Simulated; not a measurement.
# Cl2O2Tm2, a composed functional: a self-consistent calculation at fixed positions

Program: an electronic-structure code (development build), plane waves with its own PAW datasets. The cell is a known structure type with other elements put in, at an estimated volume. It was generated, and needn't be a real material.

## Input

Lengths are in Å, energies in eV and positions fractional. Keys for the starting density, mixing and convergence are left out.

```yaml
crystal:
  lattice:
    - [3.987276, 0.0, 0.0]
    - [0.0, 3.987276, 0.0]
    - [0.0, 0.0, 6.758433]
  atoms:
    - { symbol: Cl, position: [0.0, 0.5, 0.635] }
    - { symbol: Cl, position: [0.5, 0.0, 0.365] }
    - { symbol: O, position: [0.0, 0.0, 0.0] }
    - { symbol: O, position: [0.5, 0.5, 0.0] }
    - { symbol: Tm, position: [0.0, 0.5, 0.18], spin: 2.0 }
    - { symbol: Tm, position: [0.5, 0.0, 0.82], spin: 2.0 }
kpoints:
  mp_grid: { grid: [5, 5, 3], shift: [0, 0, 0] }
magnetization:
  spin_polarized: true
scf:
  occupations: { method: fermi_dirac }
hamiltonian:
  pseudopotentials: { kind: paw }
  xc:
    exchange: pbe
    correlation: pbe
    exx: { coeff: 0.104, omega: 0.214 }
basis:
  ecutwfc: 420
```

## Result

- Free energy: -29128.0271 eV per cell, -4854.6712 eV per atom (its zero depends on the PAW datasets)
- Energy extrapolated to zero smearing: -29128.0262 eV per cell
- Valence electrons: 72
- k-points at the start of the run: 12
- Spin: collinear
- Total spin moment of the cell: about 4.0 μB

Electrons near each atom are the smooth valence density's integral over a sphere (radii in Å: Cl 1.28, O 0.95, Tm 1.40). The spheres may overlap, only waves up to 11 Å⁻¹ are summed, and the values aren't ionic charges. The spin moments are the program's own, from other spheres that don't overlap.

| Atom | Electrons | Spin moment, μB |
|---|---|---|
| Cl 1 | 6.26 | 0.01 |
| Cl 2 | 6.26 | 0.01 |
| O 3 | 5.68 | 0.06 |
| O 4 | 5.68 | 0.06 |
| Tm 5 | 20.62 | 1.91 |
| Tm 6 | 20.62 | 1.91 |

Long-wave Fourier components of the smooth valence density, as its integral over the cell times exp(-iG·r), in electrons:

| h k l | d, Å | Re | Im |
|---|---|---|---|
| 0 0 1 | 6.758 | 21.2 | 0.00 |
| 0 1 1 | 3.434 | 0.00 | 23.9 |
| 0 1 -1 | 3.434 | 0.00 | -23.9 |
| 1 0 1 | 3.434 | 0.00 | -23.9 |
| 1 0 -1 | 3.434 | 0.00 | 23.9 |
| 0 0 2 | 3.379 | -12.2 | 0.00 |
| 1 1 0 | 2.819 | -27.7 | -0.01 |
| 1 -1 0 | 2.819 | -27.7 | 0.01 |
| 1 1 1 | 2.602 | -0.20 | -0.01 |
| 1 1 -1 | 2.602 | -0.20 | -0.01 |
| 1 -1 1 | 2.602 | -0.20 | 0.01 |
| 1 -1 -1 | 2.602 | -0.20 | 0.01 |
| 0 1 2 | 2.578 | -0.01 | 27.3 |
| 0 1 -2 | 2.578 | 0.01 | -27.3 |

This state isn't known to be the ground state. An open f shell has many self-consistent states, and a run often ends in a higher one.
